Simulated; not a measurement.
# Hg2Y, a composed functional: a self-consistent calculation at fixed positions

Program: an electronic-structure code (development build), plane waves with its own PAW datasets. The cell is a known structure type with other elements put in, at an estimated volume. It was generated, and needn't be a real material.

## Input

Lengths are in Å, energies in eV and positions fractional. Keys for the starting density, mixing and convergence are left out.

```yaml
crystal:
  lattice:
    - [4.924151, 0.0, 0.0]
    - [-2.462075, 4.264441, 0.0]
    - [0.0, 0.0, 3.534464]
  atoms:
    - { symbol: Hg, position: [0.3333, 0.6667, 0.46] }
    - { symbol: Hg, position: [0.6667, 0.3333, 0.54] }
    - { symbol: "Y", position: [0.0, 0.0, 0.0] }
kpoints:
  mp_grid: { grid: [4, 4, 5], shift: [0.0, 0.0, 0.0] }
magnetization:
  spin_polarized: false
scf:
  occupations: { method: fermi_dirac }
  lower_state_search: "off"
hamiltonian:
  pseudopotentials: { kind: paw }
  xc: { exchange: slater, correlation: lyp }
basis:
  ecutwfc: 420
```

## Result

- Free energy: -30528.8799 eV per cell, -10176.2933 eV per atom (its zero depends on the PAW datasets)
- Energy extrapolated to zero smearing: -30528.8407 eV per cell
- Valence electrons: 51
- k-points at the start of the run: 27
- Spin: not polarised

Electrons near each atom are the smooth valence density's integral over a sphere (radii in Å: Hg 1.40, Y 1.40). The spheres may overlap, only waves up to 11 Å⁻¹ are summed, and the values aren't ionic charges.

| Atom | Electrons |
|---|---|
| Hg 1 | 18.65 |
| Hg 2 | 18.65 |
| Y 3 | 8.74 |

Long-wave Fourier components of the smooth valence density, as its integral over the cell times exp(-iG·r), in electrons:

| h k l | d, Å | Re | Im |
|---|---|---|---|
| 1 0 0 | 4.264 | -8.44 | 0.00 |
| 0 1 0 | 4.264 | -8.44 | 0.00 |
| 1 -1 0 | 4.264 | -8.46 | 0.00 |
| 0 0 1 | 3.534 | -21.2 | 0.00 |
| 0 1 1 | 2.721 | 20.5 | 0.00 |
| 0 1 -1 | 2.721 | 10.7 | 0.00 |
| 1 0 1 | 2.721 | 10.7 | 0.00 |
| 1 0 -1 | 2.721 | 20.5 | 0.00 |
| 1 -1 1 | 2.721 | 20.5 | 0.00 |
| 1 -1 -1 | 2.721 | 10.7 | 0.00 |
| 1 1 0 | 2.462 | 24.4 | 0.00 |
| 2 -1 0 | 2.462 | 24.4 | 0.00 |
| 1 -2 0 | 2.462 | 24.4 | 0.00 |
| 2 0 0 | 2.132 | -5.24 | 0.00 |

This state isn't known to be the ground state.
